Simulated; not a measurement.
# PdF6Rb2Ca2Zn2Sn2, a composed functional: a self-consistent calculation at fixed positions

Program: an electronic-structure code (development build), plane waves with its own PAW datasets. The cell is a stack of two films. It was generated, and needn't be a real material.

## Input

Lengths are in Å, energies in eV and positions fractional. Keys for the starting density, mixing and convergence are left out.

```yaml
crystal:
  lattice:
    - [5.287918, 0.002323, 0.014605]
    - [-2.64597, -4.588206, 0.000436]
    - [0.034806, -0.021295, 12.617068]
  atoms:
    - { symbol: Pd, position: [0.607726, 0.040714, 0.249863] }
    - { symbol: F, position: [0.893824, 0.169482, 0.142227] }
    - { symbol: F, position: [0.751671, 0.891483, 0.351841] }
    - { symbol: F, position: [0.329406, 0.891095, 0.350554] }
    - { symbol: F, position: [0.470109, 0.169547, 0.142607] }
    - { symbol: F, position: [0.757522, 0.321302, 0.351728] }
    - { symbol: F, position: [0.479497, 0.762846, 0.141047] }
    - { symbol: Rb, position: [0.28901, 0.37337, 0.370501] }
    - { symbol: Rb, position: [0.936397, 0.69329, 0.123818] }
    - { symbol: Ca, position: [0.950032, 0.226194, 0.937677] }
    - { symbol: Ca, position: [0.9422, 0.211172, 0.711016] }
    - { symbol: Zn, position: [0.615309, 0.566301, 0.846415] }
    - { symbol: Zn, position: [0.290713, 0.892055, 0.619973] }
    - { symbol: Sn, position: [0.624228, 0.561102, 0.578996] }
    - { symbol: Sn, position: [0.286567, 0.888922, 0.810615] }
kpoints:
  mp_grid: { grid: [4, 4, 2], shift: [0.0, 0.5, 0.0] }
magnetization:
  spin_polarized: true
scf:
  occupations: { method: methfessel_paxton, width: 0.0923 }
hamiltonian:
  pseudopotentials: { kind: paw }
  xc: { exchange: rpbe, correlation: pbe }
basis:
  ecutwfc: 420
```

## Result

- Free energy: -40745.7070 eV per cell, -2716.3805 eV per atom (its zero depends on the PAW datasets)
- Energy extrapolated to zero smearing: -40745.7068 eV per cell
- Valence electrons: 150
- k-points at the start of the run: 16
- Spin: collinear, with every site's spin moment under 0.01 μB

Electrons near each atom are the smooth valence density's integral over a sphere (radii in Å: Pd 1.40, F 0.96, Rb 1.40, Ca 1.40, Zn 1.40, Sn 1.40). The spheres may overlap, only waves up to 11 Å⁻¹ are summed, and the values aren't ionic charges.

| Atom | Electrons |
|---|---|
| Pd 1 | 19.07 |
| F 2 | 6.78 |
| F 3 | 6.76 |
| F 4 | 6.79 |
| F 5 | 6.79 |
| F 6 | 6.78 |
| F 7 | 6.77 |
| Rb 8 | 7.56 |
| Rb 9 | 7.54 |
| Ca 10 | 8.40 |
| Ca 11 | 8.46 |
| Zn 12 | 11.02 |
| Zn 13 | 11.16 |
| Sn 14 | 12.13 |
| Sn 15 | 12.32 |

Long-wave Fourier components of the smooth valence density, as its integral over the cell times exp(-iG·r), in electrons:

| h k l | d, Å | Re | Im |
|---|---|---|---|
| 0 0 1 | 12.617 | -1.37 | -12.9 |
| 0 0 2 | 6.308 | -33.2 | -0.83 |
| 0 1 0 | 4.587 | 21.0 | 2.31 |
| 1 -1 0 | 4.583 | -18.8 | 4.06 |
| 1 0 0 | 4.580 | -23.7 | 13.3 |
| 0 1 1 | 4.316 | -8.26 | -22.4 |
| 1 0 1 | 4.314 | 26.6 | 16.0 |
| 1 -1 1 | 4.312 | 10.6 | 22.4 |
| 0 1 -1 | 4.306 | 13.5 | 11.8 |
| 1 -1 -1 | 4.303 | -16.2 | -9.92 |
| 1 0 -1 | 4.296 | -7.62 | -7.11 |
| 0 0 3 | 4.206 | -5.00 | 8.43 |
| 1 0 2 | 3.717 | 11.0 | -2.94 |
| 0 1 2 | 3.716 | -18.3 | -2.80 |

This state isn't known to be the ground state.
